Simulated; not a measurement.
# Ti2O4Br4I2, r2SCAN: a self-consistent calculation at fixed positions

Program: an electronic-structure code (development build), plane waves with its own PAW datasets. The cell is a stack of two films. It was generated, and needn't be a real material.

## Input

Lengths are in Å, energies in eV and positions fractional. Keys for the starting density, mixing and convergence are left out.

```yaml
crystal:
  lattice:
    - [3.752836, 0.000375, -8.2e-05]
    - [-0.000854, -8.555311, -2.2e-05]
    - [-0.000173, 2.0e-05, 7.920447]
  atoms:
    - { symbol: Ti, position: [0.219891, 0.600705, 0.31335] }
    - { symbol: Ti, position: [0.702195, 0.838753, 0.117538] }
    - { symbol: O, position: [0.724177, 0.775117, 0.332871] }
    - { symbol: O, position: [0.239728, 0.686254, 0.103142] }
    - { symbol: Br, position: [0.718339, 0.399742, 0.327298] }
    - { symbol: Br, position: [0.280614, 0.048992, 0.098792] }
    - { symbol: I, position: [0.948307, 0.147173, 0.858097] }
    - { symbol: I, position: [0.467426, 0.934315, 0.598314] }
    - { symbol: O, position: [0.909205, 0.006509, 0.587638] }
    - { symbol: O, position: [0.464472, 0.044801, 0.835983] }
    - { symbol: Br, position: [0.958, 0.365845, 0.591511] }
    - { symbol: Br, position: [0.462473, 0.714498, 0.839417] }
kpoints:
  mp_grid: { grid: [5, 2, 3], shift: [0.5, 0.5, 0.0] }
magnetization:
  spin_polarized: false
scf:
  occupations: { method: fermi_dirac }
  lower_state_search: "off"
hamiltonian:
  pseudopotentials: { kind: paw }
  xc: r2scan
basis:
  ecutwfc: 500
```

## Result

- Free energy: -33501.2382 eV per cell, -2791.7699 eV per atom (its zero depends on the PAW datasets)
- Energy extrapolated to zero smearing: -33501.1035 eV per cell
- Valence electrons: 110
- k-points at the start of the run: 15
- Spin: not polarised

Electrons near each atom are the smooth valence density's integral over a sphere (radii in Å: Ti 1.40, O 0.95, Br 1.40, I 1.40). The spheres may overlap, only waves up to 11 Å⁻¹ are summed, and the values aren't ionic charges.

| Atom | Electrons |
|---|---|
| Ti 1 | 11.08 |
| Ti 2 | 11.31 |
| O 3 | 5.68 |
| O 4 | 5.71 |
| Br 5 | 6.33 |
| Br 6 | 6.46 |
| I 7 | 15.34 |
| I 8 | 15.59 |
| O 9 | 5.86 |
| O 10 | 5.79 |
| Br 11 | 6.24 |
| Br 12 | 6.20 |

Long-wave Fourier components of the smooth valence density, as its integral over the cell times exp(-iG·r), in electrons:

| h k l | d, Å | Re | Im |
|---|---|---|---|
| 0 1 0 | 8.555 | 26.0 | 14.7 |
| 0 0 1 | 7.920 | 0.98 | 2.65 |
| 0 1 -1 | 5.812 | -13.8 | -24.5 |
| 0 1 1 | 5.812 | 26.3 | 23.4 |
| 0 2 0 | 4.278 | 5.27 | -4.54 |
| 0 0 2 | 3.960 | -6.32 | -3.17 |
| 0 2 -1 | 3.764 | -18.6 | -26.3 |
| 0 2 1 | 3.764 | -9.68 | -9.59 |
| 1 0 0 | 3.753 | -3.88 | 2.83 |
| 0 1 -2 | 3.594 | -4.11 | 12.0 |
| 0 1 2 | 3.594 | 21.1 | -16.1 |
| 1 -1 0 | 3.437 | -12.1 | 26.6 |
| 1 1 0 | 3.437 | -4.33 | -10.7 |
| 1 0 -1 | 3.392 | 4.63 | -2.62 |

This state isn't known to be the ground state.
